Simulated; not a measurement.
# Nb2Cu4Se8K2Pd, a composed functional: a self-consistent calculation at fixed positions

Program: an electronic-structure code (development build), plane waves with its own PAW datasets. The cell is a crystal's, with a point defect. It was generated, and needn't be a real material.

## Input

Lengths are in Å, energies in eV and positions fractional. Keys for the starting density, mixing and convergence are left out.

```yaml
crystal:
  lattice:
    - [-7.860886, -0.046288, -0.025526]
    - [0.018909, 0.071926, 5.769338]
    - [0.066341, 9.336161, 3.004001]
  atoms:
    - { symbol: Nb, position: [0.74966, 0.384421, 0.227289] }
    - { symbol: Nb, position: [0.244857, 0.605336, 0.783986] }
    - { symbol: Cu, position: [0.006576, 0.48192, 0.007708] }
    - { symbol: Cu, position: [0.491104, 0.489242, 0.997712] }
    - { symbol: Se, position: [0.747465, 0.727382, 0.008871] }
    - { symbol: Se, position: [0.246923, 0.758557, 0.983796] }
    - { symbol: K, position: [0.753809, 0.932951, 0.633646] }
    - { symbol: K, position: [0.250317, 0.568095, 0.361508] }
    - { symbol: Se, position: [0.739469, 0.553212, 0.429396] }
    - { symbol: Se, position: [0.260263, 0.950334, 0.576069] }
    - { symbol: Cu, position: [0.730693, 0.874294, 0.211228] }
    - { symbol: Cu, position: [0.232713, 0.113611, 0.784448] }
    - { symbol: Se, position: [0.012892, 0.152708, 0.211128] }
    - { symbol: Se, position: [0.988672, 0.371528, 0.776239] }
    - { symbol: Se, position: [0.485107, 0.138864, 0.218273] }
    - { symbol: Se, position: [0.497693, 0.357827, 0.774851] }
    - { symbol: Pd, position: [0.48805, 0.996983, 0.011554] }
kpoints:
  mp_grid: { grid: [3, 4, 2], shift: [0.0, 0.5, 0.0] }
magnetization:
  spin_polarized: false
scf:
  occupations: { method: fermi_dirac }
  lower_state_search: "off"
hamiltonian:
  pseudopotentials: { kind: paw }
  xc:
    exchange: { pbe: { weight: 1.0, kappa: 1.176, mu: 0.2244 } }
    correlation: { pbe: { weight: 1.0, beta: 0.0504 } }
basis:
  ecutwfc: 420
```

## Result

- Free energy: -89601.2501 eV per cell, -5270.6618 eV per atom (its zero depends on the PAW datasets)
- Energy extrapolated to zero smearing: -89601.2461 eV per cell
- Valence electrons: 266
- k-points at the start of the run: 12
- Spin: not polarised

Electrons near each atom are the smooth valence density's integral over a sphere (radii in Å: Nb 1.40, Cu 1.40, Se 1.40, K 1.40, Pd 1.40). The spheres may overlap, only waves up to 11 Å⁻¹ are summed, and the values aren't ionic charges.

| Atom | Electrons |
|---|---|
| Nb 1 | 11.43 |
| Nb 2 | 11.61 |
| Cu 3 | 18.72 |
| Cu 4 | 18.67 |
| Se 5 | 15.30 |
| Se 6 | 15.41 |
| K 7 | 7.80 |
| K 8 | 7.80 |
| Se 9 | 15.11 |
| Se 10 | 15.15 |
| Cu 11 | 18.68 |
| Cu 12 | 18.69 |
| Se 13 | 15.11 |
| Se 14 | 15.13 |
| Se 15 | 15.22 |
| Se 16 | 15.15 |
| Pd 17 | 17.52 |

Long-wave Fourier components of the smooth valence density, as its integral over the cell times exp(-iG·r), in electrons:

| h k l | d, Å | Re | Im |
|---|---|---|---|
| 0 0 1 | 9.297 | 70.2 | -0.53 |
| 1 0 0 | 7.860 | -18.3 | -4.84 |
| 1 0 -1 | 6.038 | -69.4 | -8.52 |
| 1 0 1 | 5.968 | 42.1 | 0.65 |
| 0 1 1 | 5.549 | -8.04 | -7.40 |
| 0 1 0 | 5.470 | -12.1 | -3.07 |
| 0 0 2 | 4.649 | -8.58 | -5.30 |
| 1 -1 -1 | 4.554 | -22.7 | 15.0 |
| 1 1 1 | 4.513 | -10.9 | 19.7 |
| 1 -1 0 | 4.495 | -4.23 | -13.9 |
| 1 1 0 | 4.485 | -28.5 | -21.7 |
| 0 1 2 | 4.277 | -24.4 | 19.1 |
| 0 1 -1 | 4.170 | -24.8 | 17.5 |
| 1 0 -2 | 4.022 | -29.3 | -0.90 |

This state isn't known to be the ground state.
